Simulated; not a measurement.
# Ni2Cr2O8, PBE +U: a self-consistent calculation at fixed positions

Program: an electronic-structure code (development build), plane waves with its own PAW datasets. The cell matches entry 1008105 of the Crystallography Open Database, at 0.966 times its volume per atom.

## Input

Lengths are in Å, energies in eV and positions fractional. Keys for the starting density, mixing and convergence are left out.

```yaml
crystal:
  lattice:
    - [2.71048891, 4.06276784, 0.0]
    - [2.71048891, -4.06276784, 0.0]
    - [0.0, 0.0, -6.05658846]
  atoms:
    - { symbol: Ni, position: [0.0, 0.0, 0.0] }
    - { symbol: Ni, position: [0.0, 0.0, 0.5] }
    - { symbol: Cr, position: [0.35, 0.65, 0.75] }
    - { symbol: Cr, position: [0.65, 0.35, 0.25] }
    - { symbol: O, position: [0.239, 0.761, 0.964] }
    - { symbol: O, position: [0.761, 0.239, 0.464] }
    - { symbol: O, position: [0.761, 0.239, 0.036] }
    - { symbol: O, position: [0.239, 0.761, 0.536] }
    - { symbol: O, position: [0.737, 0.799, 0.75] }
    - { symbol: O, position: [0.263, 0.201, 0.25] }
    - { symbol: O, position: [0.799, 0.737, 0.25] }
    - { symbol: O, position: [0.201, 0.263, 0.75] }
kpoints:
  mp_grid: { grid: [4, 4, 3], shift: [0.5, 0.5, 0.5] }
magnetization:
  spin_polarized: true
scf:
  occupations: { method: fermi_dirac }
hamiltonian:
  pseudopotentials: { kind: paw }
  xc: pbe
  hubbard:
    projectors: all-electron-ortho-atomic
    sites:
      - { species: Cr, l: d, u_eff: 6.72 }
      - { species: Ni, l: d, u_eff: 3.18 }
      - { species: O, l: p, u_eff: 2.54 }
basis:
  ecutwfc: 420
```

## Result

- Free energy: -22943.7103 eV per cell, -1911.9759 eV per atom (its zero depends on the PAW datasets)
- Energy extrapolated to zero smearing: -22943.7018 eV per cell
- Valence electrons: 112
- k-points at the start of the run: 24 (the crystal's symmetry wasn't imposed)
- Spin: collinear
- Total spin moment of the cell: about -4.0 μB

Electrons near each atom are the smooth valence density's integral over a sphere (radii in Å: Ni 1.38, Cr 1.40, O 0.95). The spheres may overlap, only waves up to 11 Å⁻¹ are summed, and the values aren't ionic charges. The spin moments are the program's own, from other spheres that don't overlap.

| Atom | Electrons | Spin moment, μB |
|---|---|---|
| Ni 1 | 18.07 | -1.47 |
| Ni 2 | 18.07 | -1.47 |
| Cr 3 | 16.66 | -0.83 |
| Cr 4 | 16.66 | -0.83 |
| O 5 | 5.80 | 0.20 |
| O 6 | 5.80 | 0.20 |
| O 7 | 5.80 | 0.20 |
| O 8 | 5.80 | 0.20 |
| O 9 | 5.75 | 0.11 |
| O 10 | 5.75 | 0.11 |
| O 11 | 5.75 | 0.11 |
| O 12 | 5.75 | 0.11 |

Long-wave Fourier components of the smooth valence density, as its integral over the cell times exp(-iG·r), in electrons:

| h k l | d, Å | Re | Im |
|---|---|---|---|
| 0 1 0 | 4.510 | 21.6 | 0.00 |
| 1 0 0 | 4.510 | 21.6 | 0.00 |
| 1 -1 0 | 4.063 | 22.1 | 0.00 |
| 0 1 1 | 3.617 | -20.3 | 0.00 |
| 0 1 -1 | 3.617 | 20.3 | 0.00 |
| 1 0 1 | 3.617 | 20.3 | 0.00 |
| 1 0 -1 | 3.617 | -20.3 | 0.00 |
| 1 -1 1 | 3.374 | -25.2 | 0.00 |
| 1 -1 -1 | 3.374 | 25.2 | 0.00 |
| 0 0 2 | 3.028 | 6.52 | 0.00 |
| 1 1 0 | 2.711 | 42.7 | 0.00 |
| 0 1 2 | 2.514 | 33.2 | 0.00 |
| 0 1 -2 | 2.514 | 33.2 | 0.00 |
| 1 0 2 | 2.514 | 33.2 | 0.00 |

This state isn't known to be the ground state.
